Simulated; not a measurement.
# Rh3Se8, PBE: a self-consistent calculation at fixed positions

Program: an electronic-structure code (development build), plane waves with its own PAW datasets. The cell is a crystal's, with a point defect. It was generated, and needn't be a real material.

## Input

Lengths are in Å, energies in eV and positions fractional. Keys for the starting density, mixing and convergence are left out.

```yaml
crystal:
  lattice:
    - [5.807771, -0.240299, 0.032249]
    - [-0.314269, 6.088421, -0.010221]
    - [-0.038645, -0.08528, 6.342376]
  atoms:
    - { symbol: Rh, position: [0.99131, 0.51933, 0.495442] }
    - { symbol: Se, position: [0.501826, 0.979514, 0.478736] }
    - { symbol: Rh, position: [0.509418, 0.469199, 0.990359] }
    - { symbol: Se, position: [0.382528, 0.377596, 0.393476] }
    - { symbol: Se, position: [0.65754, 0.622451, 0.645024] }
    - { symbol: Se, position: [0.919733, 0.097354, 0.610747] }
    - { symbol: Se, position: [0.64913, 0.8971, 0.110088] }
    - { symbol: Rh, position: [0.108774, 0.638137, 0.905756] }
    - { symbol: Se, position: [0.101349, 0.868435, 0.404554] }
    - { symbol: Se, position: [0.376453, 0.131893, 0.9069] }
    - { symbol: Se, position: [0.861382, 0.387763, 0.119816] }
kpoints:
  mp_grid: { grid: [3, 3, 3], shift: [0.0, 0.0, 0.0] }
magnetization:
  spin_polarized: false
scf:
  occupations: { method: fermi_dirac }
  lower_state_search: "off"
hamiltonian:
  pseudopotentials: { kind: paw }
  xc: pbe
basis:
  ecutwfc: 420
```

## Result

- Free energy: -62958.7536 eV per cell, -5723.5231 eV per atom (its zero depends on the PAW datasets)
- Energy extrapolated to zero smearing: -62958.6450 eV per cell
- Valence electrons: 179
- k-points at the start of the run: 14
- Spin: not polarised

Electrons near each atom are the smooth valence density's integral over a sphere (radii in Å: Rh 1.40, Se 1.40). The spheres may overlap, only waves up to 11 Å⁻¹ are summed, and the values aren't ionic charges.

| Atom | Electrons |
|---|---|
| Rh 1 | 16.54 |
| Se 2 | 15.05 |
| Rh 3 | 16.55 |
| Se 4 | 14.93 |
| Se 5 | 15.14 |
| Se 6 | 15.11 |
| Se 7 | 14.88 |
| Rh 8 | 15.99 |
| Se 9 | 15.39 |
| Se 10 | 15.12 |
| Se 11 | 15.14 |

Long-wave Fourier components of the smooth valence density, as its integral over the cell times exp(-iG·r), in electrons:

| h k l | d, Å | Re | Im |
|---|---|---|---|
| 0 0 1 | 6.342 | -11.0 | -0.51 |
| 0 1 0 | 6.070 | -14.2 | 3.25 |
| 1 0 0 | 5.788 | -6.32 | 5.53 |
| 0 1 -1 | 4.418 | -10.8 | -4.41 |
| 1 -1 0 | 4.397 | -5.73 | -13.0 |
| 0 1 1 | 4.353 | -17.3 | -7.82 |
| 1 0 -1 | 4.278 | -19.0 | 0.21 |
| 1 0 1 | 4.272 | -17.2 | 4.45 |
| 1 1 0 | 4.007 | -14.1 | 7.02 |
| 1 -1 1 | 3.630 | -1.60 | 5.47 |
| 1 -1 -1 | 3.597 | -6.95 | -11.7 |
| 1 1 -1 | 3.404 | -6.42 | 1.67 |
| 1 1 1 | 3.371 | 3.94 | 5.21 |
| 0 0 2 | 3.171 | 50.2 | 2.82 |

This state isn't known to be the ground state.
